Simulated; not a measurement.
# AlSi, r2SCAN: a self-consistent calculation at fixed positions

Program: an electronic-structure code (development build), plane waves with its own PAW datasets. The cell is a known structure type with other elements put in, then strained and with its atoms displaced. It was generated, and needn't be a real material.

## Input

Lengths are in Å, energies in eV and positions fractional. Keys for the starting density, mixing and convergence are left out.

```yaml
crystal:
  lattice:
    - [-0.030202, 2.582117, 2.581028]
    - [2.548203, 0.013414, 2.537412]
    - [2.597608, 2.587906, -0.035991]
  atoms:
    - { symbol: Al, position: [0.463453, 0.518539, 0.519481] }
    - { symbol: Si, position: [0.950244, 0.048423, 0.001764] }
kpoints:
  mp_grid: { grid: [6, 6, 6], shift: [0.0, 0.5, 0.0] }
magnetization:
  spin_polarized: false
scf:
  occupations: { method: fermi_dirac }
  lower_state_search: "off"
hamiltonian:
  pseudopotentials: { kind: paw }
  xc: r2scan
basis:
  ecutwfc: 500
```

## Result

- Free energy: -1178.7195 eV per cell, -589.3598 eV per atom (its zero depends on the PAW datasets)
- Energy extrapolated to zero smearing: -1178.7034 eV per cell
- Valence electrons: 7
- k-points at the start of the run: 108
- Spin: not polarised

Electrons near each atom are the smooth valence density's integral over a sphere (radii in Å: Al 1.40, Si 1.40). The spheres may overlap, only waves up to 11 Å⁻¹ are summed, and the values aren't ionic charges.

| Atom | Electrons |
|---|---|
| Al 1 | 2.18 |
| Si 2 | 3.37 |

Long-wave Fourier components of the smooth valence density, as its integral over the cell times exp(-iG·r), in electrons:

| h k l | d, Å | Re | Im |
|---|---|---|---|
| 0 0 1 | 3.015 | 0.61 | 0.06 |
| 1 0 0 | 3.006 | 0.56 | 0.23 |
| 1 1 1 | 2.960 | 0.58 | 0.00 |
| 0 1 0 | 2.939 | 0.54 | -0.29 |
| 0 1 1 | 2.587 | 0.71 | -0.22 |
| 1 0 1 | 2.578 | 0.70 | 0.18 |
| 1 1 0 | 2.576 | 0.72 | 0.02 |
| 1 0 -1 | 1.854 | -0.28 | -0.10 |
| 1 1 2 | 1.833 | -0.30 | 0.02 |
| 2 1 1 | 1.825 | -0.29 | -0.08 |
| 0 1 -1 | 1.820 | -0.28 | 0.03 |
| 1 -1 0 | 1.819 | -0.25 | -0.12 |
| 1 2 1 | 1.798 | -0.27 | 0.06 |
| 0 1 2 | 1.575 | -0.05 | 0.04 |

This state isn't known to be the ground state.
